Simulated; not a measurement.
# Ni2Se2Ag, PBE: a self-consistent calculation at fixed positions

Program: an electronic-structure code (development build), plane waves with its own PAW datasets. The cell is a known structure type with other elements put in, then strained and with its atoms displaced. It was generated, and needn't be a real material.

## Input

Lengths are in Å, energies in eV and positions fractional. Keys for the starting density, mixing and convergence are left out.

```yaml
crystal:
  lattice:
    - [0.053614, 3.767594, -0.002539]
    - [3.840074, 0.053614, 0.000195]
    - [1.946515, 1.91488, -6.541759]
  atoms:
    - { symbol: Ni, position: [0.786214, 0.294044, 0.485838] }
    - { symbol: Ni, position: [0.251907, 0.777805, 0.492303] }
    - { symbol: Se, position: [0.356975, 0.365515, 0.284039] }
    - { symbol: Se, position: [0.631789, 0.652838, 0.720662] }
    - { symbol: Ag, position: [0.995214, 0.007338, 0.034869] }
kpoints:
  mp_grid: { grid: [5, 5, 3], shift: [0.0, 0.5, 0.5] }
magnetization:
  spin_polarized: false
scf:
  occupations: { method: gaussian, width: 0.0327 }
  lower_state_search: "off"
hamiltonian:
  pseudopotentials: { kind: paw }
  xc: pbe
basis:
  ecutwfc: 420
```

## Result

- Free energy: -30208.1059 eV per cell, -6041.6212 eV per atom (its zero depends on the PAW datasets)
- Energy extrapolated to zero smearing: -30208.1043 eV per cell
- Valence electrons: 87
- k-points at the start of the run: 38
- Spin: not polarised

Electrons near each atom are the smooth valence density's integral over a sphere (radii in Å: Ni 1.38, Se 1.40, Ag 1.40). The spheres may overlap, only waves up to 11 Å⁻¹ are summed, and the values aren't ionic charges.

| Atom | Electrons |
|---|---|
| Ni 1 | 17.90 |
| Ni 2 | 17.85 |
| Se 3 | 15.26 |
| Se 4 | 15.06 |
| Ag 5 | 17.76 |

Long-wave Fourier components of the smooth valence density, as its integral over the cell times exp(-iG·r), in electrons:

| h k l | d, Å | Re | Im |
|---|---|---|---|
| 0 0 1 | 6.541 | -22.5 | -5.95 |
| 0 1 0 | 3.684 | -2.22 | 0.55 |
| 0 1 1 | 3.683 | -0.99 | -2.76 |
| 1 0 1 | 3.621 | -3.51 | -2.85 |
| 1 0 0 | 3.618 | 1.68 | -0.50 |
| 0 0 2 | 3.270 | 19.1 | -1.18 |
| 0 1 -1 | 2.881 | 32.7 | 0.75 |
| 0 1 2 | 2.881 | 29.0 | -7.29 |
| 1 0 2 | 2.852 | 31.7 | -4.69 |
| 1 0 -1 | 2.849 | 26.7 | 4.56 |
| 1 1 1 | 2.727 | 7.07 | 3.53 |
| 1 -1 0 | 2.651 | 5.94 | 0.03 |
| 1 1 2 | 2.518 | 30.0 | -9.73 |
| 1 1 0 | 2.516 | 30.2 | -8.39 |

This state isn't known to be the ground state.
